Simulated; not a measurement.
# O4Ba2Pb, r2SCAN: a self-consistent calculation at fixed positions

Program: an electronic-structure code (development build), plane waves with its own PAW datasets. The cell matches entry 1539930 of the Crystallography Open Database, at 1.036 times its volume per atom.

## Input

Lengths are in Å, energies in eV and positions fractional. Keys for the starting density, mixing and convergence are left out.

```yaml
crystal:
  lattice:
    - [-2.17385165, 2.17385165, 6.73003421]
    - [2.17385165, -2.17385165, 6.73003421]
    - [2.17385165, 2.17385165, -6.73003421]
  atoms:
    - { symbol: O, position: [0.0, 0.5, 0.5] }
    - { symbol: O, position: [0.5, 0.0, 0.5] }
    - { symbol: Ba, position: [0.355, 0.355, 0.0] }
    - { symbol: Ba, position: [0.645, 0.645, 0.0] }
    - { symbol: Pb, position: [0.0, 0.0, 0.0] }
    - { symbol: O, position: [0.155, 0.155, 0.0] }
    - { symbol: O, position: [0.845, 0.845, 0.0] }
kpoints:
  mp_grid: { grid: [4, 4, 6], shift: [0.5, 0.5, 0.5] }
magnetization:
  spin_polarized: false
scf:
  occupations: { method: fermi_dirac, width: 0.013 }
  lower_state_search: "off"
hamiltonian:
  pseudopotentials: { kind: paw }
  xc: r2scan
basis:
  ecutwfc: 500
```

## Result

- Free energy: -26129.0919 eV per cell, -3732.7274 eV per atom (its zero depends on the PAW datasets)
- Energy extrapolated to zero smearing: -26129.0919 eV per cell
- Valence electrons: 58
- k-points at the start of the run: 30
- Spin: not polarised

Electrons near each atom are the smooth valence density's integral over a sphere (radii in Å: O 0.95, Ba 1.40, Pb 1.40). The spheres may overlap, only waves up to 11 Å⁻¹ are summed, and the values aren't ionic charges.

| Atom | Electrons |
|---|---|
| O 1 | 5.70 |
| O 2 | 5.70 |
| Ba 3 | 7.34 |
| Ba 4 | 7.34 |
| Pb 5 | 12.31 |
| O 6 | 5.63 |
| O 7 | 5.63 |

Long-wave Fourier components of the smooth valence density, as its integral over the cell times exp(-iG·r), in electrons:

| h k l | d, Å | Re | Im |
|---|---|---|---|
| 1 1 -1 | 6.730 | 15.5 | 0.00 |
| 0 1 0 | 4.137 | 8.96 | 0.00 |
| 0 1 -1 | 4.137 | 8.96 | 0.00 |
| 1 0 0 | 4.137 | 8.96 | 0.00 |
| 1 0 -1 | 4.137 | 8.96 | 0.00 |
| 2 2 -2 | 3.365 | 3.47 | 0.00 |
| 1 2 -2 | 3.122 | 5.24 | 0.00 |
| 1 2 -1 | 3.122 | 5.24 | 0.00 |
| 2 1 -2 | 3.122 | 5.24 | 0.00 |
| 2 1 -1 | 3.122 | 5.24 | 0.00 |
| 0 0 1 | 3.074 | 14.8 | 0.00 |
| 1 -1 0 | 3.074 | 14.8 | 0.00 |
| 0 2 -1 | 2.796 | -6.57 | 0.00 |
| 1 1 0 | 2.796 | -6.57 | 0.00 |

This state isn't known to be the ground state.
